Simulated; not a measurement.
# V2Te2, r2SCAN +U: a self-consistent calculation at fixed positions

Program: an electronic-structure code (development build), plane waves with its own PAW datasets. The cell is a known structure type with other elements put in, at an estimated volume. It was generated, and needn't be a real material.

## Input

Lengths are in Å, energies in eV and positions fractional. Keys for the starting density, mixing and convergence are left out.

```yaml
crystal:
  lattice:
    - [5.83901806, 2.91950903, 2.91950903]
    - [2.91950903, 5.83901806, 2.91950903]
    - [2.91950903, 2.91950903, 5.83901806]
  atoms:
    - { symbol: V, position: [0.0, 0.0, 0.0], spin: 3.0 }
    - { symbol: V, position: [0.5, 0.5, 0.5], spin: -3.0 }
    - { symbol: Te, position: [0.25, 0.25, 0.25] }
    - { symbol: Te, position: [0.75, 0.75, 0.75] }
kpoints:
  mp_grid: { grid: [5, 5, 5], shift: [0.0, 0.0, 0.0] }
magnetization:
  spin_polarized: true
scf:
  occupations: { method: gaussian, width: 0.0126 }
hamiltonian:
  pseudopotentials: { kind: paw }
  xc: r2scan
  hubbard:
    projectors: all-electron-ortho-atomic
    sites: [{ species: V, l: d, u_eff: 5.0 }]
basis:
  ecutwfc: 500
```

## Result

- Free energy: -19822.6670 eV per cell, -4955.6667 eV per atom (its zero depends on the PAW datasets)
- Energy extrapolated to zero smearing: -19822.6670 eV per cell
- Valence electrons: 58
- k-points at the start of the run: 19
- Spin: collinear
- Total spin moment of the cell: about 0.0 μB

Electrons near each atom are the smooth valence density's integral over a sphere (radii in Å: V 1.40, Te 1.40). The spheres may overlap, only waves up to 11 Å⁻¹ are summed, and the values aren't ionic charges. The spin moments are the program's own, from other spheres that don't overlap.

| Atom | Electrons | Spin moment, μB |
|---|---|---|
| V 1 | 11.66 | 2.81 |
| V 2 | 11.66 | -2.81 |
| Te 3 | 14.34 | 0.00 |
| Te 4 | 14.34 | 0.00 |

Long-wave Fourier components of the smooth valence density, as the integral over the cell of the density times exp(-iG·r), in electrons:

| h k l | d, Å | Re | Im |
|---|---|---|---|
| 2 2 2 | 3.371 | -2.92 | 0.00 |
| 0 1 1 | 3.371 | -2.93 | 0.00 |
| 1 0 1 | 3.371 | -2.93 | 0.00 |
| 1 1 0 | 3.371 | -2.93 | 0.00 |
| 2 1 1 | 2.920 | 34.6 | 0.00 |
| 1 1 2 | 2.920 | 34.6 | 0.00 |
| 1 2 1 | 2.920 | 34.6 | 0.00 |
| 3 3 2 | 2.064 | 24.5 | 0.00 |
| 1 0 -1 | 2.064 | 24.5 | 0.00 |
| 1 -1 0 | 2.064 | 24.5 | 0.00 |
| 3 2 3 | 2.064 | 24.5 | 0.00 |
| 0 1 -1 | 2.064 | 24.5 | 0.00 |
| 2 3 3 | 2.064 | 24.5 | 0.00 |
| 2 0 0 | 1.760 | 0.06 | 0.00 |

This state isn't known to be the ground state.
